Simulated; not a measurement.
# SmP, a composed functional: a self-consistent calculation at fixed positions

Program: an electronic-structure code (development build), plane waves with its own PAW datasets. The cell matches entry 9008718 of the Crystallography Open Database, at 1.036 times its volume per atom.

## Input

Lengths are in Å, energies in eV and positions fractional. Keys for the starting density, mixing and convergence are left out.

```yaml
crystal:
  lattice:
    - [0.0, 2.91406963, 2.91406963]
    - [2.91406963, 0.0, 2.91406963]
    - [2.91406963, 2.91406963, 0.0]
  atoms:
    - { symbol: Sm, position: [0.0, 0.0, 0.0], spin: 5.0 }
    - { symbol: P, position: [0.5, 0.5, 0.5] }
kpoints:
  mp_grid: { grid: [5, 5, 5], shift: [0, 0, 0] }
magnetization:
  spin_polarized: true
scf:
  occupations: { method: gaussian, width: 0.0228 }
hamiltonian:
  pseudopotentials: { kind: paw }
  xc:
    exchange: pbe
    correlation: pbe
    exx: { coeff: 0.276, omega: 0.193 }
basis:
  ecutwfc: 420
```

## Result

- Free energy: -9006.0630 eV per cell, -4503.0315 eV per atom (its zero depends on the PAW datasets)
- Energy extrapolated to zero smearing: -9006.0630 eV per cell
- Valence electrons: 21
- k-points at the start of the run: 10
- Spin: collinear
- Total spin moment of the cell: about 5.0 μB

Electrons near each atom are the smooth valence density's integral over a sphere (radii in Å: Sm 1.40, P 1.39). The spheres may overlap, only waves up to 11 Å⁻¹ are summed, and the values aren't ionic charges. The spin moments are the program's own, from other spheres that don't overlap.

| Atom | Electrons | Spin moment, μB |
|---|---|---|
| Sm 1 | 13.52 | 5.04 |
| P 2 | 4.62 | -0.10 |

Long-wave Fourier components of the smooth valence density, as its integral over the cell times exp(-iG·r), in electrons:

| h k l | d, Å | Re | Im |
|---|---|---|---|
| 0 0 1 | 3.365 | 7.14 | 0.00 |
| 0 1 0 | 3.365 | 7.14 | 0.00 |
| 1 0 0 | 3.365 | 7.14 | 0.00 |
| 1 1 1 | 3.365 | 7.14 | 0.00 |
| 0 1 1 | 2.914 | 10.0 | 0.00 |
| 1 0 1 | 2.914 | 10.0 | 0.00 |
| 1 1 0 | 2.914 | 10.0 | 0.00 |
| 0 1 -1 | 2.061 | 5.66 | 0.00 |
| 1 0 -1 | 2.061 | 5.65 | 0.00 |
| 1 1 2 | 2.061 | 5.65 | 0.00 |
| 1 2 1 | 2.061 | 5.65 | 0.00 |
| 1 -1 0 | 2.061 | 5.65 | 0.00 |
| 2 1 1 | 2.061 | 5.66 | 0.00 |
| 0 1 2 | 1.757 | 3.99 | 0.00 |

This state isn't known to be the ground state. An open f shell has many self-consistent states, and a run often ends in a higher one.
